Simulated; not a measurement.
# Pt, r2SCAN: a self-consistent calculation at fixed positions

Program: an electronic-structure code (development build), plane waves with its own PAW datasets. The system is an isolated atom, molecule or cluster in a periodic box.

## Input

Lengths are in Å, energies in eV and positions fractional. Keys for the starting density, mixing and convergence are left out.

```yaml
crystal:
  lattice:
    - [10.803842, 0.0, 0.0]
    - [0.0, 10.803842, 0.0]
    - [0.0, 0.0, 10.803842]
  atoms:
    - { symbol: Pt, position: [0.5, 0.5, 0.5], spin: 2.0 }
kpoints:
  mp_grid: { grid: [1, 1, 1], shift: [0.0, 0.0, 0.0] }
magnetization:
  spin_polarized: true
scf:
  occupations: { method: fermi_dirac, width: 0.0396 }
hamiltonian:
  pseudopotentials: { kind: paw }
  xc: r2scan
basis:
  ecutwfc: 500
```

## Result

- Free energy: -12531.1080 eV per cell, -12531.1080 eV per atom (its zero depends on the PAW datasets)
- Energy extrapolated to zero smearing: -12531.1079 eV per cell
- Valence electrons: 18
- k-points at the start of the run: 1 (the crystal's symmetry wasn't imposed)
- Spin: collinear
- Total spin moment of the cell: about 2.0 μB

Electrons near each atom are the smooth valence density's integral over a sphere (radii in Å: Pt 1.40). The spheres may overlap, only waves up to 11 Å⁻¹ are summed, and the values aren't ionic charges. The spin moments are the program's own, from other spheres that don't overlap.

| Atom | Electrons | Spin moment, μB |
|---|---|---|
| Pt 1 | 16.45 | 2.00 |

Long-wave Fourier components of the smooth valence density, as its integral over the cell times exp(-iG·r), in electrons:

| h k l | d, Å | Re | Im |
|---|---|---|---|
| 0 0 1 | 10.804 | -17.2 | 0.00 |
| 0 1 0 | 10.804 | -17.2 | 0.00 |
| 1 0 0 | 10.804 | -17.2 | 0.00 |
| 0 1 1 | 7.639 | 16.6 | 0.00 |
| 0 1 -1 | 7.639 | 16.4 | 0.00 |
| 1 0 1 | 7.639 | 16.6 | 0.00 |
| 1 0 -1 | 7.639 | 16.5 | 0.00 |
| 1 1 0 | 7.639 | 16.4 | 0.00 |
| 1 -1 0 | 7.639 | 16.6 | 0.00 |
| 1 1 1 | 6.238 | -15.9 | 0.00 |
| 1 1 -1 | 6.238 | -15.7 | 0.00 |
| 1 -1 1 | 6.238 | -15.9 | 0.00 |
| 1 -1 -1 | 6.238 | -15.9 | 0.00 |
| 0 0 2 | 5.402 | 15.2 | 0.00 |

This state isn't known to be the ground state.
